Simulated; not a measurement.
# Al8Tb3Ge4Ni2, PBE: a self-consistent calculation at fixed positions

Program: an electronic-structure code (development build), plane waves with its own PAW datasets. The cell is a crystal's, with a point defect. It was generated, and needn't be a real material.

## Input

Lengths are in Å, energies in eV and positions fractional. Keys for the starting density, mixing and convergence are left out.

```yaml
crystal:
  lattice:
    - [0.015406, 8.344299, -0.205198]
    - [4.019081, 0.007703, 0.008053]
    - [1.994553, 2.32993, -9.389989]
  atoms:
    - { symbol: Al, position: [0.031489, 0.551562, 0.865918] }
    - { symbol: Al, position: [0.542439, 0.585052, 0.864359] }
    - { symbol: Al, position: [0.287758, 0.081351, 0.862453] }
    - { symbol: Al, position: [0.783465, 0.068447, 0.871286] }
    - { symbol: Al, position: [0.46529, 0.430339, 0.13736] }
    - { symbol: Al, position: [0.961782, 0.441783, 0.132852] }
    - { symbol: Al, position: [0.21535, 0.945271, 0.135791] }
    - { symbol: Al, position: [0.714542, 0.940738, 0.137394] }
    - { symbol: Tb, position: [0.092953, 0.177935, 0.629456] }
    - { symbol: Tb, position: [0.585433, 0.175133, 0.627052] }
    - { symbol: Tb, position: [0.907614, 0.82505, 0.376559] }
    - { symbol: Ge, position: [0.165966, 0.32237, 0.331216] }
    - { symbol: Ge, position: [0.66717, 0.365989, 0.330393] }
    - { symbol: Ge, position: [0.316165, 0.651667, 0.67689] }
    - { symbol: Ge, position: [0.844461, 0.649543, 0.67294] }
    - { symbol: Ni, position: [0.004779, 0.010897, 0.00016] }
    - { symbol: Ni, position: [0.499719, 0.015015, 0.9976] }
kpoints:
  mp_grid: { grid: [3, 5, 2], shift: [0.5, 0.5, 0.0] }
magnetization:
  spin_polarized: false
scf:
  occupations: { method: fermi_dirac }
  lower_state_search: "off"
hamiltonian:
  pseudopotentials: { kind: paw }
  xc: pbe
basis:
  ecutwfc: 420
```

## Result

- Free energy: -62983.2828 eV per cell, -3704.8990 eV per atom (its zero depends on the PAW datasets)
- Energy extrapolated to zero smearing: -62982.0746 eV per cell
- Valence electrons: 173
- k-points at the start of the run: 16
- Spin: not polarised

Electrons near each atom are the smooth valence density's integral over a sphere (radii in Å: Al 1.40, Tb 1.40, Ge 1.40, Ni 1.38). The spheres may overlap, only waves up to 11 Å⁻¹ are summed, and the values aren't ionic charges.

| Atom | Electrons |
|---|---|
| Al 1 | 2.48 |
| Al 2 | 2.37 |
| Al 3 | 2.38 |
| Al 4 | 2.36 |
| Al 5 | 2.23 |
| Al 6 | 2.38 |
| Al 7 | 2.28 |
| Al 8 | 2.27 |
| Tb 9 | 17.03 |
| Tb 10 | 17.00 |
| Tb 11 | 17.01 |
| Ge 12 | 13.06 |
| Ge 13 | 13.05 |
| Ge 14 | 13.13 |
| Ge 15 | 13.20 |
| Ni 16 | 18.26 |
| Ni 17 | 18.25 |

Long-wave Fourier components of the smooth valence density, as its integral over the cell times exp(-iG·r), in electrons:

| h k l | d, Å | Re | Im |
|---|---|---|---|
| 0 0 1 | 9.334 | -14.2 | 13.8 |
| 1 0 0 | 8.050 | 16.3 | 7.45 |
| 1 0 1 | 7.093 | -2.50 | -15.1 |
| 1 0 -1 | 5.428 | -17.9 | 2.20 |
| 0 0 2 | 4.667 | 3.07 | -13.5 |
| 1 0 2 | 4.599 | -10.2 | 11.7 |
| 2 0 1 | 4.112 | 22.9 | 12.9 |
| 2 0 0 | 4.025 | 25.7 | -14.0 |
| 0 1 0 | 3.932 | 23.9 | -15.4 |
| 0 1 1 | 3.926 | 23.9 | 10.2 |
| 1 0 -2 | 3.642 | 7.46 | -8.67 |
| 1 1 1 | 3.615 | 7.02 | -8.96 |
| 1 -1 0 | 3.607 | 12.4 | -9.75 |
| 2 0 2 | 3.546 | 35.7 | -5.94 |

This state isn't known to be the ground state.
